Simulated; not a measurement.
# LaO3, a composed functional: a self-consistent calculation at fixed positions

Program: an electronic-structure code (development build), plane waves with its own PAW datasets. The cell is a crystal's, with a point defect. It was generated, and needn't be a real material.

## Input

Lengths are in Å, energies in eV and positions fractional. Keys for the starting density, mixing and convergence are left out.

```yaml
crystal:
  lattice:
    - [4.078362, -0.041181, 0.023673]
    - [-2.074844, 3.562967, -0.066567]
    - [0.036865, -0.098415, 5.989023]
  atoms:
    - { symbol: La, position: [0.318032, 0.677517, 0.251352] }
    - { symbol: O, position: [0.227871, 0.241085, 0.00882] }
    - { symbol: O, position: [0.736956, 0.003367, 0.999519] }
    - { symbol: O, position: [0.034195, 0.777992, 0.996686] }
kpoints:
  mp_grid: { grid: [5, 5, 3], shift: [0.0, 0.5, 0.5] }
magnetization:
  spin_polarized: false
scf:
  occupations: { method: cold, width: 0.0603 }
  lower_state_search: "off"
hamiltonian:
  pseudopotentials: { kind: paw }
  xc:
    exchange: { pbe: { weight: 1.0, kappa: 0.716, mu: 0.2745 } }
    correlation: lda
basis:
  ecutwfc: 420
```

## Result

- Free energy: -8095.0450 eV per cell, -2023.7613 eV per atom (its zero depends on the PAW datasets)
- Energy extrapolated to zero smearing: -8095.0448 eV per cell
- Valence electrons: 29
- k-points at the start of the run: 38
- Spin: not polarised

Electrons near each atom are the smooth valence density's integral over a sphere (radii in Å: La 1.40, O 0.95). The spheres may overlap, only waves up to 11 Å⁻¹ are summed, and the values aren't ionic charges.

| Atom | Electrons |
|---|---|
| La 1 | 8.61 |
| O 2 | 5.55 |
| O 3 | 5.53 |
| O 4 | 5.57 |

Long-wave Fourier components of the smooth valence density, as its integral over the cell times exp(-iG·r), in electrons:

| h k l | d, Å | Re | Im |
|---|---|---|---|
| 0 0 1 | 5.987 | 17.0 | -8.15 |
| 1 -1 0 | 3.564 | 0.59 | 4.50 |
| 0 1 0 | 3.541 | 3.50 | 4.58 |
| 1 0 0 | 3.504 | 2.64 | -5.62 |
| 1 -1 1 | 3.098 | 7.20 | 2.80 |
| 0 1 -1 | 3.091 | 1.87 | -2.08 |
| 1 0 -1 | 3.031 | 8.53 | -2.52 |
| 1 -1 -1 | 3.028 | 0.29 | -2.14 |
| 1 0 1 | 3.016 | 0.37 | 1.06 |
| 0 1 1 | 3.006 | 8.72 | 1.64 |
| 0 0 2 | 2.993 | 8.70 | -0.24 |
| 0 1 -2 | 2.322 | 5.88 | -2.07 |
| 1 -1 2 | 2.322 | 4.40 | -2.06 |
| 1 0 -2 | 2.282 | 4.59 | 1.44 |

This state isn't known to be the ground state.
